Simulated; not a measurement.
# CuO2Ag2, PBE +U with spin-orbit coupling: a self-consistent calculation at fixed positions

Program: an electronic-structure code (development build), plane waves with its own PAW datasets. The cell is a known structure type with other elements put in, at an estimated volume. It was generated, and needn't be a real material.

## Input

Lengths are in Å, energies in eV and positions fractional. Keys for the starting density, mixing and convergence are left out.

```yaml
crystal:
  lattice:
    - [0.0, 2.99371716, 0.0]
    - [2.5926584, -1.49685858, 0.0]
    - [-0.86421236, 1.49685858, -8.24769061]
  atoms:
    - { symbol: Cu, position: [0.0, 0.0, 0.0], spin: 1, spin_axis: [-0.53043, 0.06203, -0.84546] }
    - { symbol: O, position: [0.3894, 0.6521, 0.8733] }
    - { symbol: O, position: [0.6106, 0.3479, 0.1267] }
    - { symbol: Ag, position: [0.7911, 0.22333, 0.64113] }
    - { symbol: Ag, position: [0.2089, 0.77667, 0.35887] }
kpoints:
  mp_grid: { grid: [7, 7, 3], shift: [0.0, 0.0, 0.0] }
magnetization:
  noncollinear: true
  spin_orbit: true
scf:
  occupations: { method: fermi_dirac, width: 0.1339 }
hamiltonian:
  pseudopotentials: { kind: paw_fr }
  xc: pbe
  hubbard:
    projectors: all-electron-ortho-atomic
    sites: [{ species: Cu, l: d, u_eff: 4.17 }]
basis:
  ecutwfc: 420
```

## Result

- Free energy: -22941.2088 eV per cell, -4588.2418 eV per atom (its zero depends on the PAW datasets)
- Energy extrapolated to zero smearing: -22941.1618 eV per cell
- Valence electrons: 69
- k-points at the start of the run: 74
- Spin: spinor wavefunctions
- Total spin moment of the cell: about (-0.2, 0.0, -1.5) μB

Electrons near each atom are the smooth valence density's integral over a sphere (radii in Å: Cu 1.40, O 0.95, Ag 1.40). The spheres may overlap, only waves up to 11 Å⁻¹ are summed, and the values aren't ionic charges. The spin moments are the program's own, under a smooth weight round each atom that overlaps its neighbours', so an atom can show some of a neighbour's spin and they needn't add up to the total.

| Atom | Electrons | Spin moment (x, y, z), μB |
|---|---|---|
| Cu 1 | 19.12 | -0.09, -0.02, -0.76 |
| O 2 | 5.55 | -0.05, -0.01, -0.43 |
| O 3 | 5.55 | -0.05, -0.01, -0.43 |
| Ag 4 | 17.90 | 0.00, 0.00, -0.02 |
| Ag 5 | 17.90 | 0.00, 0.00, -0.02 |

Eigenvalues of the Hubbard occupation matrices (spin and orbital together):

- Cu 1 3d: 0.62 0.70 0.97 0.98 0.99 0.99 0.99 1.00 1.00 1.00

Long-wave Fourier components of the smooth valence density, as its integral over the cell times exp(-iG·r), in electrons:

| h k l | d, Å | Re | Im |
|---|---|---|---|
| 0 0 1 | 8.248 | 3.70 | 0.00 |
| 0 0 2 | 4.124 | 9.99 | 0.00 |
| 0 0 3 | 2.749 | 28.6 | 0.00 |
| 0 1 0 | 2.579 | 12.6 | 0.00 |
| 1 0 0 | 2.579 | 13.1 | 0.00 |
| 1 -1 1 | 2.579 | 13.1 | 0.00 |
| 0 1 -1 | 2.538 | -4.42 | 0.00 |
| 1 0 1 | 2.538 | -7.33 | 0.00 |
| 1 -1 0 | 2.538 | -7.33 | 0.00 |
| 0 1 1 | 2.391 | 19.2 | 0.00 |
| 1 0 -1 | 2.391 | 17.7 | 0.00 |
| 1 -1 2 | 2.391 | 17.7 | 0.00 |
| 0 1 -2 | 2.297 | 36.9 | 0.00 |
| 1 0 2 | 2.296 | 35.0 | 0.00 |

This state isn't known to be the ground state.
